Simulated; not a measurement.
# Cu2S2, PBE +U: a self-consistent calculation at fixed positions

Program: an electronic-structure code (development build), plane waves with its own PAW datasets. The cell is a known structure type with other elements put in, at an estimated volume. It was generated, and needn't be a real material.

## Input

Lengths are in Å, energies in eV and positions fractional. Keys for the starting density, mixing and convergence are left out.

```yaml
crystal:
  lattice:
    - [4.93546617, 2.46773309, 2.46773309]
    - [2.46773309, 4.93546617, 2.46773309]
    - [2.46773309, 2.46773309, 4.93546617]
  symmetry: { detect: false, time_reversal: true }
  atoms:
    - { symbol: Cu, position: [0.0, 0.0, 0.0], spin: 1.0 }
    - { symbol: Cu, position: [0.5, 0.5, 0.5], spin: -1.0 }
    - { symbol: S, position: [0.25, 0.25, 0.25] }
    - { symbol: S, position: [0.75, 0.75, 0.75] }
kpoints:
  mp_grid: { grid: [6, 6, 6], shift: [0.5, 0.5, 0.5] }
magnetization:
  spin_polarized: true
scf:
  occupations: { method: gaussian, width: 0.0382 }
  lower_state_search: "off"
hamiltonian:
  pseudopotentials: { kind: paw }
  xc: pbe
  hubbard:
    projectors: all-electron-ortho-atomic
    sites: [{ l: d, u_eff: 5.28, site: 0 }, { l: d, u_eff: 5.28, site: 1 }]
basis:
  ecutwfc: 420
```

## Result

- Free energy: -15053.1431 eV per cell, -3763.2858 eV per atom (its zero depends on the PAW datasets)
- Energy extrapolated to zero smearing: -15053.1422 eV per cell
- Valence electrons: 50
- k-points at the start of the run: 108
- Spin: collinear, with every site's spin moment under 0.01 μB

Electrons near each atom are the smooth valence density's integral over a sphere (radii in Å: Cu 1.40, S 1.32). The spheres may overlap, only waves up to 11 Å⁻¹ are summed, and the values aren't ionic charges.

| Atom | Electrons |
|---|---|
| Cu 1 | 18.48 |
| Cu 2 | 18.48 |
| S 3 | 5.34 |
| S 4 | 5.34 |

Long-wave Fourier components of the smooth valence density, as its integral over the cell times exp(-iG·r), in electrons:

| h k l | d, Å | Re | Im |
|---|---|---|---|
| 2 2 2 | 2.849 | 23.7 | 0.00 |
| 1 1 0 | 2.849 | 23.8 | 0.00 |
| 0 1 1 | 2.849 | 23.8 | 0.00 |
| 1 0 1 | 2.849 | 23.8 | 0.00 |
| 2 1 1 | 2.468 | 29.7 | 0.00 |
| 1 1 2 | 2.468 | 29.7 | 0.00 |
| 1 2 1 | 2.468 | 29.7 | 0.00 |
| 3 2 3 | 1.745 | 21.0 | 0.00 |
| 3 3 2 | 1.745 | 21.0 | 0.00 |
| 2 3 3 | 1.745 | 21.0 | 0.00 |
| 1 0 -1 | 1.745 | 21.0 | 0.00 |
| 1 -1 0 | 1.745 | 21.0 | 0.00 |
| 0 1 -1 | 1.745 | 21.0 | 0.00 |
| 4 3 3 | 1.488 | 17.2 | 0.00 |

This state isn't known to be the ground state.
